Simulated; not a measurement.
# Cu2Sc2O4, HSE06: a self-consistent calculation at fixed positions

Program: an electronic-structure code (development build), plane waves with its own PAW datasets. The cell matches entry 4000161 of the Crystallography Open Database, at 1.032 times its volume per atom.

## Input

Lengths are in Å, energies in eV and positions fractional. Keys for the starting density, mixing and convergence are left out.

```yaml
crystal:
  lattice:
    - [1.625745, 2.815869, 0.0]
    - [-1.625745, 2.815869, 0.0]
    - [0.0, 0.0, 11.5262]
  atoms:
    - { symbol: Cu, position: [0.3333, 0.3334, 0.25] }
    - { symbol: Cu, position: [0.6666, 0.6667, 0.75] }
    - { symbol: Sc, position: [0.0, 0.0, 0.0] }
    - { symbol: Sc, position: [0.0, 0.0, 0.5] }
    - { symbol: O, position: [0.3333, 0.3334, 0.0895] }
    - { symbol: O, position: [0.6666, 0.6667, 0.5895] }
    - { symbol: O, position: [0.3333, 0.3334, 0.4105] }
    - { symbol: O, position: [0.6667, 0.6667, 0.9105] }
kpoints:
  mp_grid: { grid: [4, 4, 1], shift: [0, 0, 0] }
magnetization:
  spin_polarized: false
scf:
  occupations: { method: fermi_dirac }
hamiltonian:
  pseudopotentials: { kind: paw }
  xc: hse06
basis:
  ecutwfc: 420
```

## Result

The hybrid ran on the mesh above. Its free energy and density were then corrected to a 6×6×2 mesh, by adding the change that a PBE run showed between the two meshes.

- Free energy: -19799.2192 eV per cell, -2474.9024 eV per atom (its zero depends on the PAW datasets)
- Valence electrons: 84
- k-points at the start of the run: 10
- Spin: not polarised

Electrons near each atom are the smooth valence density's integral over a sphere (radii in Å: Cu 1.40, Sc 1.40, O 0.95). The spheres may overlap, only waves up to 11 Å⁻¹ are summed, and the values aren't ionic charges.

| Atom | Electrons |
|---|---|
| Cu 1 | 18.96 |
| Cu 2 | 18.96 |
| Sc 3 | 9.81 |
| Sc 4 | 9.81 |
| O 5 | 5.79 |
| O 6 | 5.79 |
| O 7 | 5.79 |
| O 8 | 5.79 |

Long-wave Fourier components of the smooth valence density, as its integral over the cell times exp(-iG·r), in electrons:

| h k l | d, Å | Re | Im |
|---|---|---|---|
| 0 0 2 | 5.763 | -7.16 | 0.00 |
| 0 0 4 | 2.882 | 29.8 | 0.00 |
| 1 0 0 | 2.816 | -11.1 | -0.01 |
| 0 1 0 | 2.816 | -11.1 | 0.01 |
| 1 1 0 | 2.816 | -11.1 | 0.00 |
| 1 0 1 | 2.735 | -32.0 | -0.01 |
| 1 0 -1 | 2.735 | 32.0 | 0.01 |
| 0 1 1 | 2.735 | -32.0 | 0.01 |
| 0 1 -1 | 2.735 | 32.0 | -0.01 |
| 1 1 1 | 2.735 | 32.0 | 0.00 |
| 1 1 -1 | 2.735 | -32.0 | 0.00 |
| 1 0 2 | 2.530 | 20.6 | 0.01 |
| 1 0 -2 | 2.530 | 20.6 | 0.00 |
| 0 1 2 | 2.530 | 20.6 | 0.00 |

This state isn't known to be the ground state.
